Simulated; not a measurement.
# O6RbNb2, ωPBEh: a self-consistent calculation at fixed positions

Program: an electronic-structure code (development build), plane waves with its own PAW datasets. The cell is a known structure type with other elements put in, at an estimated volume. It was generated, and needn't be a real material.

## Input

Lengths are in Å, energies in eV and positions fractional. Keys for the starting density, mixing and convergence are left out.

```yaml
crystal:
  lattice:
    - [0.0, 3.940648, 0.0]
    - [5.164417, -1.970324, 0.0]
    - [2.698685, 0.0, -6.833504]
  atoms:
    - { symbol: O, position: [0.995, 0.94, 0.716] }
    - { symbol: O, position: [0.055, 0.06, 0.284] }
    - { symbol: O, position: [0.703, 0.384, 0.432] }
    - { symbol: O, position: [0.319, 0.616, 0.568] }
    - { symbol: O, position: [0.703, 0.304, 0.891] }
    - { symbol: O, position: [0.399, 0.696, 0.109] }
    - { symbol: Rb, position: [0.0, 0.0, 0.0] }
    - { symbol: Nb, position: [0.826, 0.618, 0.653] }
    - { symbol: Nb, position: [0.208, 0.382, 0.347] }
kpoints:
  mp_grid: { grid: [3, 2, 2], shift: [0, 0, 0] }
magnetization:
  spin_polarized: false
scf:
  occupations: { method: methfessel_paxton, width: 0.0592 }
hamiltonian:
  pseudopotentials: { kind: paw }
  xc: wpbeh
basis:
  ecutwfc: 420
```

## Result

The hybrid ran on the mesh above. Its free energy and density were then corrected to a 5×4×3 mesh, by adding the change that a PBE run showed between the two meshes.

- Free energy: -15780.9608 eV per cell, -1753.4401 eV per atom (its zero depends on the PAW datasets)
- Valence electrons: 71
- k-points at the start of the run: 8
- Spin: not polarised

Electrons near each atom are the smooth valence density's integral over a sphere (radii in Å: O 0.95, Rb 1.40, Nb 1.40). The spheres may overlap, only waves up to 11 Å⁻¹ are summed, and the values aren't ionic charges.

| Atom | Electrons |
|---|---|
| O 1 | 5.63 |
| O 2 | 5.63 |
| O 3 | 5.74 |
| O 4 | 5.74 |
| O 5 | 5.63 |
| O 6 | 5.63 |
| Rb 7 | 7.76 |
| Nb 8 | 11.60 |
| Nb 9 | 11.60 |

Long-wave Fourier components of the smooth valence density, as its integral over the cell times exp(-iG·r), in electrons:

| h k l | d, Å | Re | Im |
|---|---|---|---|
| 0 0 1 | 6.833 | -8.88 | 0.00 |
| 0 1 1 | 4.858 | 6.00 | 0.00 |
| 0 1 0 | 4.803 | -9.08 | 0.00 |
| 1 0 0 | 3.646 | 11.3 | -0.10 |
| 1 -1 0 | 3.646 | 11.3 | -0.10 |
| 0 1 2 | 3.445 | 20.0 | 0.00 |
| 1 0 1 | 3.421 | -15.1 | 4.59 |
| 1 -1 -1 | 3.421 | -15.1 | 4.59 |
| 0 0 2 | 3.417 | -0.81 | 0.00 |
| 0 1 -1 | 3.388 | 21.6 | 0.00 |
| 1 0 -1 | 3.045 | 11.6 | -1.00 |
| 1 -1 1 | 3.045 | 11.6 | -1.00 |
| 1 0 2 | 2.687 | -9.48 | 3.02 |
| 1 -1 -2 | 2.687 | -9.48 | 3.02 |

This state isn't known to be the ground state.
